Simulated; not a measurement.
# Ag2K2F8, PBE: a self-consistent calculation at fixed positions

Program: an electronic-structure code (development build), plane waves with its own PAW datasets. The cell is a slab in vacuum. It was generated, and needn't be a real material.

## Input

Lengths are in Å, energies in eV and positions fractional. Keys for the starting density, mixing and convergence are left out.

```yaml
crystal:
  lattice:
    - [7.000236, 0.0, 0.0]
    - [2.413623, 5.293797, 0.0]
    - [0.0, 0.0, 16.530289]
  atoms:
    - { symbol: Ag, position: [0.348216, 0.321811, 0.272409] }
    - { symbol: Ag, position: [0.144543, 0.936453, 0.116459] }
    - { symbol: K, position: [0.54766, 0.201387, 0.040763] }
    - { symbol: K, position: [0.769157, 0.625159, 0.198052] }
    - { symbol: F, position: [0.803682, 0.769851, 0.042688] }
    - { symbol: F, position: [0.916889, 0.199462, 0.099302] }
    - { symbol: F, position: [0.114484, 0.283437, 0.259139] }
    - { symbol: F, position: [0.01792, 0.836578, 0.194876] }
    - { symbol: F, position: [0.405653, 0.653332, 0.12286] }
    - { symbol: F, position: [0.424983, 0.116668, 0.178025] }
    - { symbol: F, position: [0.245344, 0.013655, 0.038213] }
    - { symbol: F, position: [0.57872, 0.373984, 0.284008] }
kpoints:
  mp_grid: { grid: [3, 4, 1], shift: [0.5, 0.0, 0.0] }
magnetization:
  spin_polarized: false
scf:
  occupations: { method: fermi_dirac }
  lower_state_search: "off"
hamiltonian:
  pseudopotentials: { kind: paw }
  xc: pbe
basis:
  ecutwfc: 420
```

## Result

- Free energy: -24716.0834 eV per cell, -2059.6736 eV per atom (its zero depends on the PAW datasets)
- Energy extrapolated to zero smearing: -24715.9606 eV per cell
- Valence electrons: 112
- k-points at the start of the run: 7
- Spin: not polarised

Electrons near each atom are the smooth valence density's integral over a sphere (radii in Å: Ag 1.40, K 1.40, F 0.96). The spheres may overlap, only waves up to 11 Å⁻¹ are summed, and the values aren't ionic charges.

| Atom | Electrons |
|---|---|
| Ag 1 | 19.05 |
| Ag 2 | 20.32 |
| K 3 | 7.85 |
| K 4 | 7.84 |
| F 5 | 6.56 |
| F 6 | 6.83 |
| F 7 | 6.78 |
| F 8 | 6.76 |
| F 9 | 6.71 |
| F 10 | 6.67 |
| F 11 | 6.95 |
| F 12 | 6.76 |

Long-wave Fourier components of the smooth valence density, as its integral over the cell times exp(-iG·r), in electrons:

| h k l | d, Å | Re | Im |
|---|---|---|---|
| 0 0 1 | 16.530 | 50.3 | -80.4 |
| 0 0 2 | 8.265 | -22.6 | -47.8 |
| 1 0 0 | 6.369 | -3.02 | -22.9 |
| 1 0 1 | 5.944 | -13.7 | -2.32 |
| 1 0 -1 | 5.944 | 26.0 | -8.96 |
| 0 0 3 | 5.510 | -7.55 | -3.07 |
| 0 1 0 | 5.294 | 12.8 | -14.6 |
| 1 1 0 | 5.291 | 4.08 | 3.45 |
| 1 0 2 | 5.045 | -1.54 | -0.14 |
| 1 0 -2 | 5.045 | 13.7 | 23.7 |
| 0 1 1 | 5.042 | 7.68 | 6.99 |
| 0 1 -1 | 5.042 | 37.5 | 8.63 |
| 1 1 1 | 5.039 | 15.0 | -9.67 |
| 1 1 -1 | 5.039 | 3.58 | -7.76 |

This state isn't known to be the ground state.
